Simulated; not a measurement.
# As4CdY, r2SCAN: a self-consistent calculation at fixed positions

Program: an electronic-structure code (development build), plane waves with its own PAW datasets. The cell is a known structure type with other elements put in, at an estimated volume. It was generated, and needn't be a real material.

## Input

Lengths are in Å, energies in eV and positions fractional. Keys for the starting density, mixing and convergence are left out.

```yaml
crystal:
  lattice:
    - [0.0, 3.918806, 3.918806]
    - [3.918806, 0.0, 3.918806]
    - [3.918806, 3.918806, 0.0]
  atoms:
    - { symbol: As, position: [0.37413, 0.37413, 0.37413] }
    - { symbol: As, position: [0.87761, 0.37413, 0.37413] }
    - { symbol: As, position: [0.37413, 0.37413, 0.87761] }
    - { symbol: As, position: [0.37413, 0.87761, 0.37413] }
    - { symbol: Cd, position: [0.0, 0.0, 0.0] }
    - { symbol: "Y", position: [0.75, 0.75, 0.75] }
kpoints:
  mp_grid: { grid: [4, 4, 4], shift: [0.0, 0.0, 0.0] }
magnetization:
  spin_polarized: false
scf:
  occupations: { method: gaussian, width: 0.0397 }
  lower_state_search: "off"
hamiltonian:
  pseudopotentials: { kind: paw }
  xc: r2scan
basis:
  ecutwfc: 500
```

## Result

- Free energy: -31586.9822 eV per cell, -5264.4970 eV per atom (its zero depends on the PAW datasets)
- Energy extrapolated to zero smearing: -31586.9788 eV per cell
- Valence electrons: 91
- k-points at the start of the run: 8
- Spin: not polarised

Electrons near each atom are the smooth valence density's integral over a sphere (radii in Å: As 1.40, Cd 1.40, Y 1.40). The spheres may overlap, only waves up to 11 Å⁻¹ are summed, and the values aren't ionic charges.

| Atom | Electrons |
|---|---|
| As 1 | 14.04 |
| As 2 | 14.04 |
| As 3 | 14.04 |
| As 4 | 14.04 |
| Cd 5 | 18.76 |
| Y 6 | 8.76 |

Long-wave Fourier components of the smooth valence density, as its integral over the cell times exp(-iG·r), in electrons:

| h k l | d, Å | Re | Im |
|---|---|---|---|
| 0 0 1 | 4.525 | -0.60 | -10.2 |
| 0 1 0 | 4.525 | -0.60 | -10.2 |
| 1 0 0 | 4.525 | -0.60 | -10.2 |
| 1 1 1 | 4.525 | -0.60 | 10.2 |
| 0 1 1 | 3.919 | 8.42 | 0.00 |
| 1 0 1 | 3.919 | 8.42 | 0.00 |
| 1 1 0 | 3.919 | 8.42 | 0.00 |
| 0 1 -1 | 2.771 | 17.3 | 0.00 |
| 1 0 -1 | 2.771 | 17.3 | 0.00 |
| 1 1 2 | 2.771 | 17.3 | 0.00 |
| 1 2 1 | 2.771 | 17.3 | 0.00 |
| 1 -1 0 | 2.771 | 17.3 | 0.00 |
| 2 1 1 | 2.771 | 17.3 | 0.00 |
| 0 1 2 | 2.363 | 23.0 | -15.6 |

This state isn't known to be the ground state.
